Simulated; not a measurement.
# S2Se2Te4, PBE: a self-consistent calculation at fixed positions

Program: an electronic-structure code (development build), plane waves with its own PAW datasets. The cell is a known structure type with other elements put in, at an estimated volume. It was generated, and needn't be a real material.

## Input

Lengths are in Å, energies in eV and positions fractional. Keys for the starting density, mixing and convergence are left out.

```yaml
crystal:
  lattice:
    - [4.093853, 0.0, 0.0]
    - [2.046927, -12.020403, 0.0]
    - [0.0, 0.0, -4.095777]
  atoms:
    - { symbol: S, position: [0.17718, 0.64564, 0.75] }
    - { symbol: S, position: [0.82282, 0.35436, 0.25] }
    - { symbol: Se, position: [0.29623, 0.40754, 0.75] }
    - { symbol: Se, position: [0.70377, 0.59246, 0.25] }
    - { symbol: Te, position: [0.92738, 0.14524, 0.75] }
    - { symbol: Te, position: [0.07262, 0.85476, 0.25] }
    - { symbol: Te, position: [0.57285, 0.8543, 0.75] }
    - { symbol: Te, position: [0.42715, 0.1457, 0.25] }
kpoints:
  mp_grid: { grid: [5, 2, 5], shift: [0.5, 0.0, 0.5] }
magnetization:
  spin_polarized: false
scf:
  occupations: { method: gaussian, width: 0.1895 }
  lower_state_search: "off"
hamiltonian:
  pseudopotentials: { kind: paw }
  xc: pbe
basis:
  ecutwfc: 420
```

## Result

- Free energy: -40657.0121 eV per cell, -5082.1265 eV per atom (its zero depends on the PAW datasets)
- Energy extrapolated to zero smearing: -40656.9577 eV per cell
- Valence electrons: 108
- k-points at the start of the run: 18
- Spin: not polarised

Electrons near each atom are the smooth valence density's integral over a sphere (radii in Å: S 1.32, Se 1.40, Te 1.40). The spheres may overlap, only waves up to 11 Å⁻¹ are summed, and the values aren't ionic charges.

| Atom | Electrons |
|---|---|
| S 1 | 4.90 |
| S 2 | 4.90 |
| Se 3 | 14.56 |
| Se 4 | 14.56 |
| Te 5 | 14.09 |
| Te 6 | 14.09 |
| Te 7 | 14.08 |
| Te 8 | 14.08 |

Long-wave Fourier components of the smooth valence density, as its integral over the cell times exp(-iG·r), in electrons:

| h k l | d, Å | Re | Im |
|---|---|---|---|
| 0 1 0 | 12.020 | 4.54 | 0.00 |
| 0 2 0 | 6.010 | -4.98 | 0.00 |
| 1 0 0 | 4.036 | -3.92 | 0.00 |
| 1 1 0 | 4.036 | -3.92 | 0.00 |
| 0 3 0 | 4.007 | -31.0 | 0.00 |
| 0 1 1 | 3.877 | 7.91 | 0.00 |
| 0 1 -1 | 3.877 | -7.91 | 0.00 |
| 1 2 0 | 3.646 | 12.0 | 0.00 |
| 1 -1 0 | 3.646 | 12.0 | 0.00 |
| 0 2 1 | 3.385 | -15.4 | 0.00 |
| 0 2 -1 | 3.385 | 15.4 | 0.00 |
| 1 3 0 | 3.117 | -17.8 | 0.00 |
| 1 -2 0 | 3.117 | -17.8 | 0.00 |
| 0 4 0 | 3.005 | -51.6 | 0.00 |

This state isn't known to be the ground state.
